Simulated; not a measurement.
# In2Bi2, r2SCAN: a self-consistent calculation at fixed positions

Program: an electronic-structure code (development build), plane waves with its own PAW datasets. The cell is a known structure type with other elements put in, at an estimated volume. It was generated, and needn't be a real material.

## Input

Lengths are in Å, energies in eV and positions fractional. Keys for the starting density, mixing and convergence are left out.

```yaml
crystal:
  lattice:
    - [4.463436, 0.0, 0.0]
    - [2.231718, -5.988576, 0.0]
    - [0.0, 0.0, -4.600253]
  atoms:
    - { symbol: In, position: [0.3986, 0.2028, 0.75] }
    - { symbol: In, position: [0.6014, 0.7972, 0.25] }
    - { symbol: Bi, position: [0.1443, 0.7114, 0.75] }
    - { symbol: Bi, position: [0.8557, 0.2886, 0.25] }
kpoints:
  mp_grid: { grid: [4, 3, 4], shift: [0.5, 0.0, 0.5] }
magnetization:
  spin_polarized: false
scf:
  occupations: { method: methfessel_paxton, width: 0.0245 }
  lower_state_search: "off"
hamiltonian:
  pseudopotentials: { kind: paw }
  xc: r2scan
basis:
  ecutwfc: 500
```

## Result

- Free energy: -36045.1984 eV per cell, -9011.2996 eV per atom (its zero depends on the PAW datasets)
- Energy extrapolated to zero smearing: -36045.1982 eV per cell
- Valence electrons: 56
- k-points at the start of the run: 12
- Spin: not polarised

Electrons near each atom are the smooth valence density's integral over a sphere (radii in Å: In 1.40, Bi 1.40). The spheres may overlap, only waves up to 11 Å⁻¹ are summed, and the values aren't ionic charges.

| Atom | Electrons |
|---|---|
| In 1 | 11.35 |
| In 2 | 11.35 |
| Bi 3 | 12.77 |
| Bi 4 | 12.77 |

Long-wave Fourier components of the smooth valence density, as its integral over the cell times exp(-iG·r), in electrons:

| h k l | d, Å | Re | Im |
|---|---|---|---|
| 0 1 0 | 5.989 | 0.46 | 0.00 |
| 1 0 0 | 4.183 | -2.41 | 0.00 |
| 1 1 0 | 4.183 | -2.41 | 0.00 |
| 0 1 1 | 3.648 | -1.64 | 0.00 |
| 0 1 -1 | 3.648 | 1.64 | 0.00 |
| 1 0 1 | 3.095 | 22.0 | 0.00 |
| 1 0 -1 | 3.095 | -22.0 | 0.00 |
| 1 1 1 | 3.095 | -22.0 | 0.00 |
| 1 1 -1 | 3.095 | 22.0 | 0.00 |
| 0 2 0 | 2.994 | -26.4 | 0.00 |
| 1 2 0 | 2.976 | -9.24 | 0.00 |
| 1 -1 0 | 2.976 | -9.20 | 0.00 |
| 0 2 1 | 2.510 | 12.9 | 0.00 |
| 0 2 -1 | 2.510 | -12.9 | 0.00 |

This state isn't known to be the ground state.
